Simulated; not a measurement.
# Ta6N10, PBE: a self-consistent calculation at fixed positions

Program: an electronic-structure code (development build), plane waves with its own PAW datasets. The cell matches entry 1005006 of the Crystallography Open Database, at 0.979 times its volume per atom.

## Input

Lengths are in Å, energies in eV and positions fractional. Keys for the starting density, mixing and convergence are left out.

```yaml
crystal:
  lattice:
    - [3.858128, 0.0, 0.0]
    - [1.929064, -5.069017, 0.0]
    - [0.0, 0.0, -10.188269]
  atoms:
    - { symbol: Ta, position: [0.1971, 0.6058, 0.75] }
    - { symbol: Ta, position: [0.8029, 0.3942, 0.25] }
    - { symbol: Ta, position: [0.13455, 0.7309, 0.44094] }
    - { symbol: Ta, position: [0.86545, 0.2691, 0.94094] }
    - { symbol: Ta, position: [0.86545, 0.2691, 0.55906] }
    - { symbol: Ta, position: [0.13455, 0.7309, 0.05906] }
    - { symbol: "N", position: [0.76322, 0.47356, 0.75] }
    - { symbol: "N", position: [0.23678, 0.52644, 0.25] }
    - { symbol: "N", position: [0.04701, 0.90598, 0.88051] }
    - { symbol: "N", position: [0.95299, 0.09402, 0.38051] }
    - { symbol: "N", position: [0.95299, 0.09402, 0.11949] }
    - { symbol: "N", position: [0.04701, 0.90598, 0.61949] }
    - { symbol: "N", position: [0.30862, 0.38276, 0.92622] }
    - { symbol: "N", position: [0.69138, 0.61724, 0.42622] }
    - { symbol: "N", position: [0.69138, 0.61724, 0.07378] }
    - { symbol: "N", position: [0.30862, 0.38276, 0.57378] }
kpoints:
  mp_grid: { grid: [5, 4, 2], shift: [0.5, 0.0, 0.5] }
magnetization:
  spin_polarized: false
scf:
  occupations: { method: fermi_dirac }
  lower_state_search: "off"
hamiltonian:
  pseudopotentials: { kind: paw }
  xc: pbe
basis:
  ecutwfc: 420
```

## Result

- Free energy: -63449.9561 eV per cell, -3965.6223 eV per atom (its zero depends on the PAW datasets)
- Energy extrapolated to zero smearing: -63449.9561 eV per cell
- Valence electrons: 128
- k-points at the start of the run: 11
- Spin: not polarised

Electrons near each atom are the smooth valence density's integral over a sphere (radii in Å: Ta 1.40, N 1.02). The spheres may overlap, only waves up to 11 Å⁻¹ are summed, and the values aren't ionic charges.

| Atom | Electrons |
|---|---|
| Ta 1 | 11.78 |
| Ta 2 | 11.78 |
| Ta 3 | 11.86 |
| Ta 4 | 11.86 |
| Ta 5 | 11.86 |
| Ta 6 | 11.86 |
| N 7 | 5.11 |
| N 8 | 5.11 |
| N 9 | 5.15 |
| N 10 | 5.15 |
| N 11 | 5.15 |
| N 12 | 5.15 |
| N 13 | 5.17 |
| N 14 | 5.17 |
| N 15 | 5.17 |
| N 16 | 5.17 |

Long-wave Fourier components of the smooth valence density, as its integral over the cell times exp(-iG·r), in electrons:

| h k l | d, Å | Re | Im |
|---|---|---|---|
| 0 0 2 | 5.094 | 12.4 | 0.00 |
| 0 1 0 | 5.069 | -27.1 | 0.00 |
| 0 1 1 | 4.538 | 1.92 | 0.00 |
| 0 1 -1 | 4.538 | -1.92 | 0.00 |
| 1 0 0 | 3.606 | 35.7 | 0.00 |
| 1 1 0 | 3.606 | 35.7 | 0.00 |
| 0 1 2 | 3.593 | 11.1 | 0.00 |
| 0 1 -2 | 3.593 | 11.1 | 0.00 |
| 1 0 1 | 3.399 | 7.72 | 0.00 |
| 1 0 -1 | 3.399 | -7.72 | 0.00 |
| 1 1 1 | 3.399 | -7.72 | 0.00 |
| 1 1 -1 | 3.399 | 7.72 | 0.00 |
| 1 0 2 | 2.943 | 5.65 | 0.00 |
| 1 0 -2 | 2.943 | 5.65 | 0.00 |

This state isn't known to be the ground state.
